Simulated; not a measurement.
# ThC, PBE: a self-consistent calculation at fixed positions

Program: an electronic-structure code (development build), plane waves with its own PAW datasets. The cell matches entry 2106136 of the Crystallography Open Database, at 1.003 times its volume per atom.

## Input

Lengths are in Å, energies in eV and positions fractional. Keys for the starting density, mixing and convergence are left out.

```yaml
crystal:
  lattice:
    - [0.0, 2.906245, 2.906245]
    - [2.906245, 0.0, 2.906245]
    - [2.906245, 2.906245, 0.0]
  atoms:
    - { symbol: Th, position: [0.0, 0.0, 0.0] }
    - { symbol: C, position: [0.5, 0.5, 0.5] }
kpoints:
  mp_grid: { grid: [5, 5, 5], shift: [0.0, 0.0, 0.0] }
magnetization:
  spin_polarized: false
scf:
  occupations: { method: fermi_dirac }
  lower_state_search: "off"
hamiltonian:
  pseudopotentials: { kind: paw }
  xc: pbe
basis:
  ecutwfc: 420
```

## Result

- Free energy: -13484.2746 eV per cell, -6742.1373 eV per atom (its zero depends on the PAW datasets)
- Energy extrapolated to zero smearing: -13484.2611 eV per cell
- Valence electrons: 16
- k-points at the start of the run: 10
- Spin: not polarised

Electrons near each atom are the smooth valence density's integral over a sphere (radii in Å: Th 1.40, C 1.06). The spheres may overlap, only waves up to 11 Å⁻¹ are summed, and the values aren't ionic charges.

| Atom | Electrons |
|---|---|
| Th 1 | 8.35 |
| C 2 | 3.39 |

Long-wave Fourier components of the smooth valence density, as its integral over the cell times exp(-iG·r), in electrons:

| h k l | d, Å | Re | Im |
|---|---|---|---|
| 0 0 1 | 3.356 | 1.92 | 0.00 |
| 0 1 0 | 3.356 | 1.92 | 0.00 |
| 1 0 0 | 3.356 | 1.92 | 0.00 |
| 1 1 1 | 3.356 | 1.92 | 0.00 |
| 0 1 1 | 2.906 | 5.85 | 0.00 |
| 1 0 1 | 2.906 | 5.85 | 0.00 |
| 1 1 0 | 2.906 | 5.85 | 0.00 |
| 0 1 -1 | 2.055 | 2.35 | 0.00 |
| 1 0 -1 | 2.055 | 2.35 | 0.00 |
| 1 1 2 | 2.055 | 2.35 | 0.00 |
| 1 -1 0 | 2.055 | 2.35 | 0.00 |
| 1 2 1 | 2.055 | 2.35 | 0.00 |
| 2 1 1 | 2.055 | 2.35 | 0.00 |
| 1 1 -1 | 1.752 | -0.24 | 0.00 |

This state isn't known to be the ground state.
